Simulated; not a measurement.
# Cu4Se6Sb2, PBE with spin-orbit coupling: a self-consistent calculation at fixed positions

Program: an electronic-structure code (development build), plane waves with its own PAW datasets. The cell is a known structure type with other elements put in, at an estimated volume. It was generated, and needn't be a real material.

## Input

Lengths are in Å, energies in eV and positions fractional. Keys for the starting density, mixing and convergence are left out.

```yaml
crystal:
  lattice:
    - [6.955263, 0.0, 0.0]
    - [3.477631, -6.030577, 0.0]
    - [2.313291, 0.0, -6.572603]
  atoms:
    - { symbol: Cu, position: [0.243, 0.4874, 0.5016] }
    - { symbol: Cu, position: [0.7304, 0.5126, 0.0016] }
    - { symbol: Cu, position: [0.3872, 0.175, 0.0181] }
    - { symbol: Cu, position: [0.5622, 0.825, 0.5181] }
    - { symbol: Se, position: [0.7767, 0.1556, 0.8877] }
    - { symbol: Se, position: [0.9323, 0.8444, 0.3877] }
    - { symbol: Se, position: [0.5968, 0.5242, 0.3821] }
    - { symbol: Se, position: [0.121, 0.4758, 0.8821] }
    - { symbol: Se, position: [0.4684, 0.819, 0.8815] }
    - { symbol: Se, position: [0.2874, 0.181, 0.3815] }
    - { symbol: Sb, position: [0.0898, 0.8204, 0.0] }
    - { symbol: Sb, position: [0.9102, 0.1796, 0.5] }
kpoints:
  mp_grid: { grid: [3, 3, 3], shift: [0.0, 0.5, 0.0] }
magnetization:
  noncollinear: true
  spin_orbit: true
scf:
  occupations: { method: fermi_dirac }
hamiltonian:
  pseudopotentials: { kind: paw_fr }
  xc: pbe
basis:
  ecutwfc: 420
```

## Result

- Free energy: -72291.3233 eV per cell, -6024.2769 eV per atom (its zero depends on the PAW datasets)
- Energy extrapolated to zero smearing: -72291.2291 eV per cell
- Valence electrons: 202
- k-points at the start of the run: 10
- Spin: spinor wavefunctions, with every site's spin moment under 0.01 μB

Electrons near each atom are the smooth valence density's integral over a sphere (radii in Å: Cu 1.40, Se 1.40, Sb 1.40). The spheres may overlap, only waves up to 11 Å⁻¹ are summed, and the values aren't ionic charges.

| Atom | Electrons |
|---|---|
| Cu 1 | 18.59 |
| Cu 2 | 18.59 |
| Cu 3 | 18.61 |
| Cu 4 | 18.61 |
| Se 5 | 15.18 |
| Se 6 | 15.18 |
| Se 7 | 15.16 |
| Se 8 | 15.16 |
| Se 9 | 15.25 |
| Se 10 | 15.25 |
| Sb 11 | 13.23 |
| Sb 12 | 13.23 |

Long-wave Fourier components of the smooth valence density, as its integral over the cell times exp(-iG·r), in electrons:

| h k l | d, Å | Re | Im |
|---|---|---|---|
| 0 1 0 | 6.031 | -8.62 | 0.00 |
| 1 1 0 | 5.763 | -13.0 | -3.30 |
| 1 0 0 | 5.763 | -13.0 | -3.30 |
| 1 0 1 | 5.140 | -1.95 | 5.23 |
| 1 1 1 | 5.140 | 1.95 | -5.23 |
| 0 1 1 | 4.444 | -2.69 | -8.35 |
| 0 1 -1 | 4.444 | 2.69 | -8.35 |
| 1 1 -1 | 3.817 | -2.40 | -4.81 |
| 1 0 -1 | 3.817 | 2.40 | 4.81 |
| 1 2 0 | 3.428 | 10.8 | 8.96 |
| 1 -1 0 | 3.428 | 10.8 | 8.96 |
| 1 0 2 | 3.299 | -11.4 | 0.27 |
| 1 1 2 | 3.299 | -11.4 | 0.27 |
| 0 0 2 | 3.286 | 86.2 | 61.0 |

This state isn't known to be the ground state.
